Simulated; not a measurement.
# NiGaHo, r2SCAN: a self-consistent calculation at fixed positions

Program: an electronic-structure code (development build), plane waves with its own PAW datasets. The cell is a known structure type with other elements put in, at an estimated volume. It was generated, and needn't be a real material.

## Input

Lengths are in Å, energies in eV and positions fractional. Keys for the starting density, mixing and convergence are left out.

```yaml
crystal:
  lattice:
    - [0.0, 3.000772, 3.000772]
    - [3.000772, 0.0, 3.000772]
    - [3.000772, 3.000772, 0.0]
  atoms:
    - { symbol: Ni, position: [0.25, 0.25, 0.25] }
    - { symbol: Ga, position: [0.0, 0.0, 0.0] }
    - { symbol: Ho, position: [0.5, 0.5, 0.5] }
kpoints:
  mp_grid: { grid: [5, 5, 5], shift: [0.0, 0.0, 0.0] }
magnetization:
  spin_polarized: false
scf:
  occupations: { method: fermi_dirac, width: 0.0152 }
  lower_state_search: standard
hamiltonian:
  pseudopotentials: { kind: paw }
  xc: r2scan
basis:
  ecutwfc: 500
```

## Result

- Free energy: -20964.3738 eV per cell, -6988.1246 eV per atom (its zero depends on the PAW datasets)
- Energy extrapolated to zero smearing: -20964.3689 eV per cell
- Valence electrons: 52
- k-points at the start of the run: 63 (the crystal's symmetry wasn't imposed)
- Spin: not polarised

Electrons near each atom are the smooth valence density's integral over a sphere (radii in Å: Ni 1.38, Ga 1.40, Ho 1.40). The spheres may overlap, only waves up to 11 Å⁻¹ are summed, and the values aren't ionic charges.

| Atom | Electrons |
|---|---|
| Ni 1 | 18.02 |
| Ga 2 | 12.26 |
| Ho 3 | 19.17 |

Long-wave Fourier components of the smooth valence density, as the integral over the cell of the density times exp(-iG·r), in electrons:

| h k l | d, Å | Re | Im |
|---|---|---|---|
| 0 0 1 | 3.465 | -5.02 | -14.6 |
| 0 1 0 | 3.465 | -5.02 | -14.6 |
| 1 0 0 | 3.465 | -5.02 | -14.6 |
| 1 1 1 | 3.465 | -5.02 | 14.6 |
| 0 1 1 | 3.001 | 8.96 | 0.00 |
| 1 0 1 | 3.001 | 8.96 | 0.00 |
| 1 1 0 | 3.001 | 8.96 | 0.00 |
| 0 1 -1 | 2.122 | 28.2 | 0.00 |
| 1 0 -1 | 2.122 | 28.2 | 0.00 |
| 1 1 2 | 2.122 | 28.2 | 0.00 |
| 1 2 1 | 2.122 | 28.2 | 0.00 |
| 1 -1 0 | 2.122 | 28.2 | 0.00 |
| 2 1 1 | 2.122 | 28.2 | 0.00 |
| 0 1 2 | 1.810 | -1.85 | 9.52 |

This state isn't known to be the ground state. Spin polarisation was switched off, and a magnetic state may lie much lower.
